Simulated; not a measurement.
# Cl6B2, r2SCAN: a self-consistent calculation at fixed positions

Program: an electronic-structure code (development build), plane waves with its own PAW datasets. The cell matches entry 1511048 of the Crystallography Open Database, at 1.035 times its volume per atom.

## Input

Lengths are in Å, energies in eV and positions fractional. Keys for the starting density, mixing and convergence are left out.

```yaml
crystal:
  lattice:
    - [6.149474, 0.0, 0.0]
    - [-3.074737, 5.3255962, 0.0]
    - [0.0, 0.0, 6.62484453]
  atoms:
    - { symbol: Cl, position: [0.0455, 0.3763, 0.25] }
    - { symbol: Cl, position: [0.6692, 0.0455, 0.75] }
    - { symbol: Cl, position: [0.6237, 0.6692, 0.25] }
    - { symbol: Cl, position: [0.9545, 0.6237, 0.75] }
    - { symbol: Cl, position: [0.3308, 0.9545, 0.25] }
    - { symbol: Cl, position: [0.3763, 0.3308, 0.75] }
    - { symbol: B, position: [0.3333, 0.6667, 0.25] }
    - { symbol: B, position: [0.6666, 0.3333, 0.75] }
kpoints:
  mp_grid: { grid: [4, 4, 3], shift: [0.0, 0.0, 0.0] }
magnetization:
  spin_polarized: false
scf:
  occupations: { method: fermi_dirac, width: 0.0129 }
  lower_state_search: "off"
hamiltonian:
  pseudopotentials: { kind: paw }
  xc: r2scan
basis:
  ecutwfc: 500
```

## Result

- Free energy: -6823.0728 eV per cell, -852.8841 eV per atom (its zero depends on the PAW datasets)
- Energy extrapolated to zero smearing: -6823.0728 eV per cell
- Valence electrons: 48
- k-points at the start of the run: 20
- Spin: not polarised

Electrons near each atom are the smooth valence density's integral over a sphere (radii in Å: Cl 1.28, B 1.15). The spheres may overlap, only waves up to 11 Å⁻¹ are summed, and the values aren't ionic charges.

| Atom | Electrons |
|---|---|
| Cl 1 | 6.32 |
| Cl 2 | 6.32 |
| Cl 3 | 6.32 |
| Cl 4 | 6.32 |
| Cl 5 | 6.32 |
| Cl 6 | 6.32 |
| B 7 | 3.29 |
| B 8 | 3.29 |

Long-wave Fourier components of the smooth valence density, as its integral over the cell times exp(-iG·r), in electrons:

| h k l | d, Å | Re | Im |
|---|---|---|---|
| 1 0 0 | 5.326 | -4.78 | 0.00 |
| 1 -1 0 | 5.326 | -4.78 | 0.00 |
| 0 1 0 | 5.326 | -4.78 | 0.00 |
| 1 0 1 | 4.151 | -7.49 | 0.00 |
| 1 0 -1 | 4.151 | 7.49 | 0.00 |
| 1 -1 1 | 4.151 | 7.50 | 0.00 |
| 1 -1 -1 | 4.151 | -7.50 | 0.00 |
| 0 1 1 | 4.151 | 7.50 | 0.00 |
| 0 1 -1 | 4.151 | -7.50 | 0.00 |
| 0 0 2 | 3.312 | -26.3 | 0.00 |
| 2 -1 0 | 3.075 | -7.46 | 0.00 |
| 1 1 0 | 3.075 | -7.46 | 0.00 |
| 1 -2 0 | 3.075 | -7.46 | 0.00 |
| 1 0 2 | 2.813 | 2.71 | 0.00 |

This state isn't known to be the ground state.
